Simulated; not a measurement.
# Se3RbCa, BLYP: a self-consistent calculation at fixed positions

Program: an electronic-structure code (development build), plane waves with its own PAW datasets. The cell is a known structure type with other elements put in, at an estimated volume. It was generated, and needn't be a real material.

## Input

Lengths are in Å, energies in eV and positions fractional. Keys for the starting density, mixing and convergence are left out.

```yaml
crystal:
  lattice:
    - [5.001245, 0.0, 0.0]
    - [0.0, 5.001245, 0.0]
    - [0.0, 0.0, 5.001245]
  atoms:
    - { symbol: Se, position: [0.0, 0.5, 0.5] }
    - { symbol: Se, position: [0.5, 0.0, 0.5] }
    - { symbol: Se, position: [0.5, 0.5, 0.0] }
    - { symbol: Rb, position: [0.0, 0.0, 0.0] }
    - { symbol: Ca, position: [0.5, 0.5, 0.5] }
kpoints:
  mp_grid: { grid: [4, 4, 4], shift: [0.0, 0.0, 0.0] }
magnetization:
  spin_polarized: false
scf:
  occupations: { method: methfessel_paxton, width: 0.0722 }
  lower_state_search: "off"
hamiltonian:
  pseudopotentials: { kind: paw }
  xc: blyp
basis:
  ecutwfc: 420
```

## Result

- Free energy: -21544.1472 eV per cell, -4308.8294 eV per atom (its zero depends on the PAW datasets)
- Energy extrapolated to zero smearing: -21544.1430 eV per cell
- Valence electrons: 67
- k-points at the start of the run: 10
- Spin: not polarised

Electrons near each atom are the smooth valence density's integral over a sphere (radii in Å: Se 1.40, Rb 1.40, Ca 1.40). The spheres may overlap, only waves up to 11 Å⁻¹ are summed, and the values aren't ionic charges.

| Atom | Electrons |
|---|---|
| Se 1 | 15.02 |
| Se 2 | 15.02 |
| Se 3 | 15.02 |
| Rb 4 | 7.52 |
| Ca 5 | 9.23 |

Long-wave Fourier components of the smooth valence density, as its integral over the cell times exp(-iG·r), in electrons:

| h k l | d, Å | Re | Im |
|---|---|---|---|
| 0 0 1 | 5.001 | -15.1 | 0.00 |
| 0 1 0 | 5.001 | -15.1 | 0.00 |
| 1 0 0 | 5.001 | -15.1 | 0.00 |
| 0 1 1 | 3.536 | -0.51 | 0.00 |
| 0 1 -1 | 3.536 | -0.51 | 0.00 |
| 1 0 1 | 3.536 | -0.51 | 0.00 |
| 1 0 -1 | 3.536 | -0.51 | 0.00 |
| 1 1 0 | 3.536 | -0.51 | 0.00 |
| 1 -1 0 | 3.536 | -0.51 | 0.00 |
| 1 1 1 | 2.888 | 30.3 | 0.00 |
| 1 1 -1 | 2.888 | 30.3 | 0.00 |
| 1 -1 1 | 2.888 | 30.3 | 0.00 |
| 1 -1 -1 | 2.888 | 30.3 | 0.00 |
| 0 0 2 | 2.501 | 36.6 | 0.00 |

This state isn't known to be the ground state.
